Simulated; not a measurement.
# TeNi3O6, PBE: a self-consistent calculation at fixed positions

Program: an electronic-structure code (development build), plane waves with its own PAW datasets. The cell is strained, with displaced atoms. It was generated, and needn't be a real material.

## Input

Lengths are in Å, energies in eV and positions fractional. Keys for the starting density, mixing and convergence are left out.

```yaml
crystal:
  lattice:
    - [2.6273, 4.44856, -0.01378]
    - [-2.570243, 4.415618, 0.119425]
    - [-2.708917, 1.515678, 4.728132]
  atoms:
    - { symbol: Te, position: [0.700481, 0.62883, 0.110109] }
    - { symbol: Ni, position: [0.48288, 0.043231, 0.476626] }
    - { symbol: Ni, position: [0.229589, 0.580454, 0.637722] }
    - { symbol: Ni, position: [0.004879, 0.989535, 0.029955] }
    - { symbol: O, position: [0.920897, 0.4826, 0.835281] }
    - { symbol: O, position: [0.538617, 0.088335, 0.822468] }
    - { symbol: O, position: [0.289827, 0.760775, 0.838307] }
    - { symbol: O, position: [0.434461, 0.743349, 0.343702] }
    - { symbol: O, position: [0.785703, 0.101914, 0.325609] }
    - { symbol: O, position: [0.063456, 0.455968, 0.363691] }
kpoints:
  mp_grid: { grid: [4, 5, 4], shift: [0.5, 0.0, 0.0] }
magnetization:
  spin_polarized: false
scf:
  occupations: { method: fermi_dirac }
  lower_state_search: "off"
hamiltonian:
  pseudopotentials: { kind: paw }
  xc: pbe
basis:
  ecutwfc: 420
```

## Result

- Free energy: -27893.3470 eV per cell, -2789.3347 eV per atom (its zero depends on the PAW datasets)
- Energy extrapolated to zero smearing: -27893.1694 eV per cell
- Valence electrons: 106
- k-points at the start of the run: 40
- Spin: not polarised

Electrons near each atom are the smooth valence density's integral over a sphere (radii in Å: Te 1.40, Ni 1.38, O 0.95). The spheres may overlap, only waves up to 11 Å⁻¹ are summed, and the values aren't ionic charges.

| Atom | Electrons |
|---|---|
| Te 1 | 15.12 |
| Ni 2 | 17.81 |
| Ni 3 | 18.02 |
| Ni 4 | 17.52 |
| O 5 | 5.57 |
| O 6 | 5.87 |
| O 7 | 5.60 |
| O 8 | 5.67 |
| O 9 | 5.63 |
| O 10 | 5.77 |

Long-wave Fourier components of the smooth valence density, as its integral over the cell times exp(-iG·r), in electrons:

| h k l | d, Å | Re | Im |
|---|---|---|---|
| 0 0 1 | 4.638 | -1.92 | -0.29 |
| 0 1 1 | 4.313 | 2.20 | -2.61 |
| 1 0 0 | 4.247 | -2.07 | -6.62 |
| 1 1 0 | 4.193 | -1.51 | 5.54 |
| 1 0 -1 | 3.840 | 4.16 | 17.3 |
| 1 1 1 | 3.779 | 4.76 | -15.4 |
| 0 1 0 | 3.658 | 7.21 | 14.1 |
| 0 1 2 | 2.820 | 34.7 | 11.3 |
| 1 0 1 | 2.712 | 37.1 | 15.2 |
| 1 1 -1 | 2.705 | 31.5 | -17.3 |
| 1 -1 -1 | 2.596 | 33.1 | 3.70 |
| 2 1 0 | 2.583 | 34.8 | -7.47 |
| 1 2 1 | 2.553 | 32.9 | -13.0 |
| 1 0 -2 | 2.403 | 4.14 | 7.60 |

This state isn't known to be the ground state.
